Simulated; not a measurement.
# Pb2As2O8, PBE: a self-consistent calculation at fixed positions

Program: an electronic-structure code (development build), plane waves with its own PAW datasets. The cell is disordered. It was generated, and needn't be a real material.

## Input

Lengths are in Å, energies in eV and positions fractional. Keys for the starting density, mixing and convergence are left out.

```yaml
crystal:
  lattice:
    - [5.297175, -0.13268, 0.483026]
    - [0.093324, 5.45657, -0.518703]
    - [-0.79687, 1.084148, 5.474707]
  atoms:
    - { symbol: Pb, position: [0.138075, 0.645925, 0.17115] }
    - { symbol: Pb, position: [0.655944, 0.843793, 0.36319] }
    - { symbol: As, position: [0.123992, 0.525046, 0.684479] }
    - { symbol: As, position: [0.372857, 0.203046, 0.027388] }
    - { symbol: O, position: [0.933886, 0.944083, 0.732562] }
    - { symbol: O, position: [0.587906, 0.121618, 0.690022] }
    - { symbol: O, position: [0.470123, 0.821294, 0.883639] }
    - { symbol: O, position: [0.265684, 0.937954, 0.58681] }
    - { symbol: O, position: [0.87042, 0.23873, 0.489818] }
    - { symbol: O, position: [0.767516, 0.359094, 0.886401] }
    - { symbol: O, position: [0.956279, 0.1762, 0.162116] }
    - { symbol: O, position: [0.341612, 0.276813, 0.442042] }
kpoints:
  mp_grid: { grid: [4, 4, 3], shift: [0.0, 0.5, 0.0] }
magnetization:
  spin_polarized: false
scf:
  occupations: { method: fermi_dirac }
  lower_state_search: "off"
hamiltonian:
  pseudopotentials: { kind: paw }
  xc: pbe
basis:
  ecutwfc: 420
```

## Result

- Free energy: -38035.2565 eV per cell, -3169.6047 eV per atom (its zero depends on the PAW datasets)
- Energy extrapolated to zero smearing: -38035.1175 eV per cell
- Valence electrons: 106
- k-points at the start of the run: 24
- Spin: not polarised

Electrons near each atom are the smooth valence density's integral over a sphere (radii in Å: Pb 1.40, As 1.40, O 0.95). The spheres may overlap, only waves up to 11 Å⁻¹ are summed, and the values aren't ionic charges.

| Atom | Electrons |
|---|---|
| Pb 1 | 11.93 |
| Pb 2 | 11.85 |
| As 3 | 13.62 |
| As 4 | 13.60 |
| O 5 | 5.28 |
| O 6 | 5.27 |
| O 7 | 5.36 |
| O 8 | 5.31 |
| O 9 | 5.30 |
| O 10 | 5.30 |
| O 11 | 5.32 |
| O 12 | 5.36 |

Long-wave Fourier components of the smooth valence density, as its integral over the cell times exp(-iG·r), in electrons:

| h k l | d, Å | Re | Im |
|---|---|---|---|
| 0 0 1 | 5.602 | -1.12 | 4.90 |
| 0 1 0 | 5.456 | 5.30 | -7.02 |
| 1 0 0 | 5.312 | 2.30 | -12.5 |
| 0 1 1 | 4.112 | -0.13 | -7.88 |
| 1 0 -1 | 3.967 | -6.03 | -7.80 |
| 1 -1 0 | 3.827 | -16.4 | 7.43 |
| 1 1 0 | 3.785 | -14.4 | 14.8 |
| 1 0 1 | 3.751 | -4.08 | -4.29 |
| 0 1 -1 | 3.733 | -5.67 | -3.93 |
| 1 -1 -1 | 3.332 | -3.26 | -0.31 |
| 1 1 1 | 3.176 | -0.72 | 2.21 |
| 1 1 -1 | 3.098 | 2.82 | -3.67 |
| 1 -1 1 | 3.012 | 3.37 | -20.7 |
| 0 0 2 | 2.801 | -0.96 | -8.34 |

This state isn't known to be the ground state.
